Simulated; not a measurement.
# Cd5Lu2, PBE: a self-consistent calculation at fixed positions

Program: an electronic-structure code (development build), plane waves with its own PAW datasets. The cell is a crystal's, with a point defect. It was generated, and needn't be a real material.

## Input

Lengths are in Å, energies in eV and positions fractional. Keys for the starting density, mixing and convergence are left out.

```yaml
crystal:
  lattice:
    - [3.52587, 5.221481, 0.005749]
    - [3.643393, -5.301267, 0.060719]
    - [-0.044414, 0.024937, -4.764388]
  atoms:
    - { symbol: Cd, position: [0.298328, 0.108055, 0.745469] }
    - { symbol: Cd, position: [0.715991, 0.871178, 0.257877] }
    - { symbol: Cd, position: [0.123332, 0.337363, 0.253645] }
    - { symbol: Lu, position: [0.367193, 0.628568, 0.740942] }
    - { symbol: Lu, position: [0.62092, 0.361125, 0.25045] }
    - { symbol: Cd, position: [0.836995, 0.173461, 0.756216] }
    - { symbol: Cd, position: [0.161953, 0.834209, 0.231449] }
kpoints:
  mp_grid: { grid: [3, 3, 4], shift: [0.5, 0.5, 0.5] }
magnetization:
  spin_polarized: false
scf:
  occupations: { method: fermi_dirac }
  lower_state_search: "off"
hamiltonian:
  pseudopotentials: { kind: paw }
  xc: pbe
basis:
  ecutwfc: 420
```

## Result

- Free energy: -70737.7356 eV per cell, -10105.3908 eV per atom (its zero depends on the PAW datasets)
- Energy extrapolated to zero smearing: -70737.6671 eV per cell
- Valence electrons: 150
- k-points at the start of the run: 18
- Spin: not polarised

Electrons near each atom are the smooth valence density's integral over a sphere (radii in Å: Cd 1.40, Lu 1.40). The spheres may overlap, only waves up to 11 Å⁻¹ are summed, and the values aren't ionic charges.

| Atom | Electrons |
|---|---|
| Cd 1 | 18.81 |
| Cd 2 | 18.79 |
| Cd 3 | 18.86 |
| Lu 4 | 22.74 |
| Lu 5 | 22.74 |
| Cd 6 | 18.78 |
| Cd 7 | 18.76 |

Long-wave Fourier components of the smooth valence density, as its integral over the cell times exp(-iG·r), in electrons:

| h k l | d, Å | Re | Im |
|---|---|---|---|
| 0 1 0 | 5.985 | 4.53 | -14.9 |
| 1 0 0 | 5.863 | -8.68 | -13.2 |
| 1 -1 0 | 5.260 | 0.04 | 14.6 |
| 0 0 1 | 4.764 | -0.34 | -16.8 |
| 0 1 -1 | 3.766 | -4.53 | -7.61 |
| 1 0 -1 | 3.714 | -18.0 | 10.8 |
| 0 1 1 | 3.689 | 7.03 | 8.10 |
| 1 0 1 | 3.680 | 22.0 | -11.4 |
| 1 1 0 | 3.583 | 27.5 | -2.06 |
| 1 -1 1 | 3.549 | -23.9 | -9.76 |
| 1 -1 -1 | 3.513 | 20.4 | 4.54 |
| 1 -2 0 | 3.178 | 12.4 | -11.3 |
| 2 -1 0 | 3.123 | -16.0 | 11.8 |
| 0 2 0 | 2.993 | -22.0 | 12.7 |

This state isn't known to be the ground state.
